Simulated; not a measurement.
# Ca2Si2Ni3, r2SCAN: a self-consistent calculation at fixed positions

Program: an electronic-structure code (development build), plane waves with its own PAW datasets. The cell is a crystal's, with a point defect. It was generated, and needn't be a real material.

## Input

Lengths are in Å, energies in eV and positions fractional. Keys for the starting density, mixing and convergence are left out.

```yaml
crystal:
  lattice:
    - [2.105315, 3.479722, 0.02687]
    - [-2.060069, 3.453599, -0.001757]
    - [0.070687, 0.035801, 9.899161]
  atoms:
    - { symbol: Ca, position: [0.28991, 0.355928, 0.263403] }
    - { symbol: Ca, position: [0.740772, 0.659525, 0.759202] }
    - { symbol: Si, position: [0.953435, 0.054263, 0.015929] }
    - { symbol: Si, position: [0.043535, 0.005652, 0.513881] }
    - { symbol: Ni, position: [0.31881, 0.366161, 0.946874] }
    - { symbol: Ni, position: [0.689554, 0.71101, 0.466173] }
    - { symbol: Ni, position: [0.359409, 0.3214, 0.523299] }
kpoints:
  mp_grid: { grid: [5, 5, 2], shift: [0.5, 0.0, 0.0] }
magnetization:
  spin_polarized: false
scf:
  occupations: { method: fermi_dirac }
  lower_state_search: "off"
hamiltonian:
  pseudopotentials: { kind: paw }
  xc: r2scan
basis:
  ecutwfc: 500
```

## Result

- Free energy: -22459.4318 eV per cell, -3208.4903 eV per atom (its zero depends on the PAW datasets)
- Energy extrapolated to zero smearing: -22459.3563 eV per cell
- Valence electrons: 82
- k-points at the start of the run: 26
- Spin: not polarised

Electrons near each atom are the smooth valence density's integral over a sphere (radii in Å: Ca 1.40, Si 1.40, Ni 1.38). The spheres may overlap, only waves up to 11 Å⁻¹ are summed, and the values aren't ionic charges.

| Atom | Electrons |
|---|---|
| Ca 1 | 8.42 |
| Ca 2 | 8.37 |
| Si 3 | 3.12 |
| Si 4 | 3.65 |
| Ni 5 | 17.56 |
| Ni 6 | 17.97 |
| Ni 7 | 18.06 |

Long-wave Fourier components of the smooth valence density, as its integral over the cell times exp(-iG·r), in electrons:

| h k l | d, Å | Re | Im |
|---|---|---|---|
| 0 0 1 | 9.898 | -18.1 | 4.58 |
| 0 0 2 | 4.949 | 32.8 | 13.3 |
| 1 0 0 | 3.590 | -19.8 | -10.9 |
| 0 1 0 | 3.550 | -23.9 | -10.2 |
| 1 1 0 | 3.466 | -29.7 | 18.8 |
| 1 0 1 | 3.392 | 5.43 | -13.8 |
| 1 0 -1 | 3.358 | 11.8 | -11.6 |
| 0 1 -1 | 3.351 | 2.18 | -7.77 |
| 0 1 1 | 3.333 | -1.04 | -13.5 |
| 0 0 3 | 3.299 | -16.2 | 9.32 |
| 1 1 1 | 3.279 | 12.4 | 5.86 |
| 1 1 -1 | 3.264 | 11.6 | 8.93 |
| 1 0 2 | 2.928 | -14.0 | -12.1 |
| 0 1 -2 | 2.896 | -5.05 | -1.77 |

This state isn't known to be the ground state.
